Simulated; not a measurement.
# O6C3H3, r2SCAN: a self-consistent calculation at fixed positions

Program: an electronic-structure code (development build), plane waves with its own PAW datasets. The cell is a crystal's, with a point defect. It was generated, and needn't be a real material.

## Input

Lengths are in Å, energies in eV and positions fractional. Keys for the starting density, mixing and convergence are left out.

```yaml
crystal:
  lattice:
    - [5.260006, 3.012077, 1.325995]
    - [-5.292904, 3.077524, 1.306731]
    - [0.007332, -0.027415, 4.01145]
  atoms:
    - { symbol: O, position: [0.399899, 0.397811, 0.788368] }
    - { symbol: O, position: [0.610542, 0.018396, 0.156985] }
    - { symbol: O, position: [0.000328, 0.601021, 0.182497] }
    - { symbol: O, position: [0.76295, 0.768229, 0.751897] }
    - { symbol: O, position: [0.236583, 0.99143, 0.475817] }
    - { symbol: O, position: [0.996808, 0.24674, 0.480446] }
    - { symbol: C, position: [0.547776, 0.543252, 0.907014] }
    - { symbol: C, position: [0.451649, 0.991348, 0.467494] }
    - { symbol: C, position: [0.986743, 0.461906, 0.442337] }
    - { symbol: H, position: [0.489222, 0.491453, 0.187205] }
    - { symbol: H, position: [0.507055, 0.990858, 0.712339] }
    - { symbol: H, position: [0.001108, 0.52336, 0.717263] }
kpoints:
  mp_grid: { grid: [4, 4, 5], shift: [0.5, 0.0, 0.5] }
magnetization:
  spin_polarized: false
scf:
  occupations: { method: fermi_dirac }
  lower_state_search: "off"
hamiltonian:
  pseudopotentials: { kind: paw }
  xc: r2scan
total_charge: 2
basis:
  ecutwfc: 500
```

## Result

- Free energy: -4199.0208 eV per cell, -349.9184 eV per atom (its zero depends on the PAW datasets)
- Energy extrapolated to zero smearing: -4198.8464 eV per cell
- Valence electrons: 49
- k-points at the start of the run: 40
- Spin: not polarised

Electrons near each atom are the smooth valence density's integral over a sphere (radii in Å: O 0.95, C 1.06, H 0.66). The spheres may overlap, only waves up to 11 Å⁻¹ are summed, and the values aren't ionic charges.

| Atom | Electrons |
|---|---|
| O 1 | 5.71 |
| O 2 | 5.53 |
| O 3 | 5.86 |
| O 4 | 5.50 |
| O 5 | 5.52 |
| O 6 | 5.48 |
| C 7 | 5.22 |
| C 8 | 4.83 |
| C 9 | 5.31 |
| H 10 | 0.84 |
| H 11 | 0.78 |
| H 12 | 0.58 |

Long-wave Fourier components of the smooth valence density, as its integral over the cell times exp(-iG·r), in electrons:

| h k l | d, Å | Re | Im |
|---|---|---|---|
| 0 1 0 | 5.314 | -0.70 | -0.03 |
| 1 -1 0 | 5.276 | -1.47 | -0.51 |
| 1 0 0 | 5.258 | -0.34 | 0.59 |
| 0 0 1 | 3.693 | -6.21 | 0.43 |
| 1 0 1 | 3.665 | -8.94 | 0.31 |
| 0 1 1 | 3.663 | -8.06 | 1.04 |
| 1 -2 0 | 3.064 | -12.7 | -1.12 |
| 1 1 0 | 3.054 | -11.4 | -0.14 |
| 1 -1 1 | 3.037 | 3.22 | 15.7 |
| 2 -1 0 | 3.032 | -12.7 | 0.49 |
| 1 -1 -1 | 3.014 | 4.28 | -14.9 |
| 1 1 1 | 2.998 | 1.37 | 15.5 |
| 0 2 0 | 2.657 | 8.65 | 0.31 |
| 0 1 -1 | 2.645 | -4.93 | 8.13 |

This state isn't known to be the ground state.
